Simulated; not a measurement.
# Bi4Ag4Ba4, PBE: a self-consistent calculation at fixed positions

Program: an electronic-structure code (development build), plane waves with its own PAW datasets. The cell is disordered. It was generated, and needn't be a real material.

## Input

Lengths are in Å, energies in eV and positions fractional. Keys for the starting density, mixing and convergence are left out.

```yaml
crystal:
  lattice:
    - [6.041967, 0.697905, -0.177589]
    - [-0.137003, 7.721443, 0.271121]
    - [0.358665, 0.871003, 8.876538]
  atoms:
    - { symbol: Bi, position: [0.448352, 0.212054, 0.314235] }
    - { symbol: Bi, position: [0.795099, 0.497098, 0.438525] }
    - { symbol: Bi, position: [0.590845, 0.809207, 0.766127] }
    - { symbol: Bi, position: [0.109965, 0.53493, 0.760986] }
    - { symbol: Ag, position: [0.355279, 0.263449, 0.978337] }
    - { symbol: Ag, position: [0.008387, 0.139047, 0.444751] }
    - { symbol: Ag, position: [0.599606, 0.261472, 0.688096] }
    - { symbol: Ag, position: [0.390501, 0.697233, 0.071876] }
    - { symbol: Ba, position: [0.31955, 0.756306, 0.447953] }
    - { symbol: Ba, position: [0.067211, 0.988424, 0.815164] }
    - { symbol: Ba, position: [0.81139, 0.887735, 0.204923] }
    - { symbol: Ba, position: [0.83474, 0.39539, 0.080093] }
kpoints:
  mp_grid: { grid: [3, 3, 2], shift: [0.0, 0.5, 0.0] }
magnetization:
  spin_polarized: false
scf:
  occupations: { method: fermi_dirac }
  lower_state_search: "off"
hamiltonian:
  pseudopotentials: { kind: paw }
  xc: pbe
basis:
  ecutwfc: 420
```

## Result

- Free energy: -103748.2838 eV per cell, -8645.6903 eV per atom (its zero depends on the PAW datasets)
- Energy extrapolated to zero smearing: -103748.1385 eV per cell
- Valence electrons: 176
- k-points at the start of the run: 10
- Spin: not polarised

Electrons near each atom are the smooth valence density's integral over a sphere (radii in Å: Bi 1.40, Ag 1.40, Ba 1.40). The spheres may overlap, only waves up to 11 Å⁻¹ are summed, and the values aren't ionic charges.

| Atom | Electrons |
|---|---|
| Bi 1 | 12.83 |
| Bi 2 | 12.90 |
| Bi 3 | 12.83 |
| Bi 4 | 12.82 |
| Ag 5 | 17.98 |
| Ag 6 | 18.00 |
| Ag 7 | 17.88 |
| Ag 8 | 17.97 |
| Ba 9 | 7.42 |
| Ba 10 | 7.39 |
| Ba 11 | 7.40 |
| Ba 12 | 7.40 |

Long-wave Fourier components of the smooth valence density, as the integral over the cell of the density times exp(-iG·r), in electrons:

| h k l | d, Å | Re | Im |
|---|---|---|---|
| 0 0 1 | 8.848 | -0.40 | 7.49 |
| 0 1 0 | 7.626 | -7.46 | -20.9 |
| 0 1 1 | 6.189 | -7.98 | 9.25 |
| 1 0 0 | 6.056 | -19.9 | -4.96 |
| 0 1 -1 | 5.437 | -6.30 | 17.7 |
| 1 0 1 | 5.020 | -23.2 | -25.7 |
| 1 1 0 | 4.976 | 6.62 | -2.48 |
| 1 0 -1 | 4.976 | -21.0 | -19.6 |
| 1 -1 0 | 4.540 | -0.54 | -1.39 |
| 1 1 1 | 4.520 | -25.9 | 9.11 |
| 0 0 2 | 4.424 | 3.07 | 9.95 |
| 1 1 -1 | 4.175 | 3.65 | 19.8 |
| 1 -1 -1 | 4.160 | 7.47 | 19.7 |
| 0 1 2 | 4.063 | 5.01 | 0.45 |

This state isn't known to be the ground state.
